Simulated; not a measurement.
# Cu2Te4Ga2Sb, PBE: a self-consistent calculation at fixed positions

Program: an electronic-structure code (development build), plane waves with its own PAW datasets. The cell is a crystal's, with a point defect. It was generated, and needn't be a real material.

## Input

Lengths are in Å, energies in eV and positions fractional. Keys for the starting density, mixing and convergence are left out.

```yaml
crystal:
  lattice:
    - [0.000726, 6.360034, -0.008372]
    - [6.372976, 0.000726, 0.029778]
    - [3.157266, 3.188698, -6.293979]
  atoms:
    - { symbol: Cu, position: [0.996806, 0.999588, 0.996382] }
    - { symbol: Cu, position: [0.750881, 0.250648, 0.502219] }
    - { symbol: Te, position: [0.367186, 0.375741, 0.752368] }
    - { symbol: Te, position: [0.631009, 0.125235, 0.243903] }
    - { symbol: Te, position: [0.874126, 0.87021, 0.754011] }
    - { symbol: Te, position: [0.128191, 0.62541, 0.252819] }
    - { symbol: Ga, position: [0.506766, 0.506784, 0.997679] }
    - { symbol: Ga, position: [0.255639, 0.74834, 0.494955] }
    - { symbol: Sb, position: [0.364527, 0.876127, 0.732628] }
kpoints:
  mp_grid: { grid: [3, 3, 3], shift: [0.5, 0.0, 0.5] }
magnetization:
  spin_polarized: false
scf:
  occupations: { method: fermi_dirac }
  lower_state_search: "off"
hamiltonian:
  pseudopotentials: { kind: paw }
  xc: pbe
basis:
  ecutwfc: 420
```

## Result

- Free energy: -55220.1156 eV per cell, -6135.5684 eV per atom (its zero depends on the PAW datasets)
- Energy extrapolated to zero smearing: -55220.0454 eV per cell
- Valence electrons: 143
- k-points at the start of the run: 14
- Spin: not polarised

Electrons near each atom are the smooth valence density's integral over a sphere (radii in Å: Cu 1.40, Te 1.40, Ga 1.40, Sb 1.40). The spheres may overlap, only waves up to 11 Å⁻¹ are summed, and the values aren't ionic charges.

| Atom | Electrons |
|---|---|
| Cu 1 | 18.38 |
| Cu 2 | 18.31 |
| Te 3 | 14.11 |
| Te 4 | 14.11 |
| Te 5 | 14.13 |
| Te 6 | 14.11 |
| Ga 7 | 11.97 |
| Ga 8 | 12.06 |
| Sb 9 | 13.16 |

Long-wave Fourier components of the smooth valence density, as its integral over the cell times exp(-iG·r), in electrons:

| h k l | d, Å | Re | Im |
|---|---|---|---|
| 0 0 1 | 6.304 | -0.56 | 13.3 |
| 0 1 0 | 5.709 | 14.5 | 3.67 |
| 1 0 1 | 5.685 | 16.2 | -11.3 |
| 1 0 0 | 5.673 | -1.98 | -2.83 |
| 0 1 1 | 5.666 | -2.60 | 13.9 |
| 1 1 1 | 4.502 | 11.3 | 1.25 |
| 1 -1 0 | 4.501 | -11.5 | 1.01 |
| 1 -1 1 | 3.678 | 53.8 | 34.1 |
| 1 1 0 | 3.672 | 51.8 | 32.6 |
| 1 1 2 | 3.656 | 48.3 | -33.5 |
| 1 -1 -1 | 3.649 | 51.7 | -34.1 |
| 0 1 -1 | 3.524 | 12.4 | -1.87 |
| 1 0 2 | 3.511 | 11.5 | 16.8 |
| 1 0 -1 | 3.502 | -0.92 | 2.38 |

This state isn't known to be the ground state.
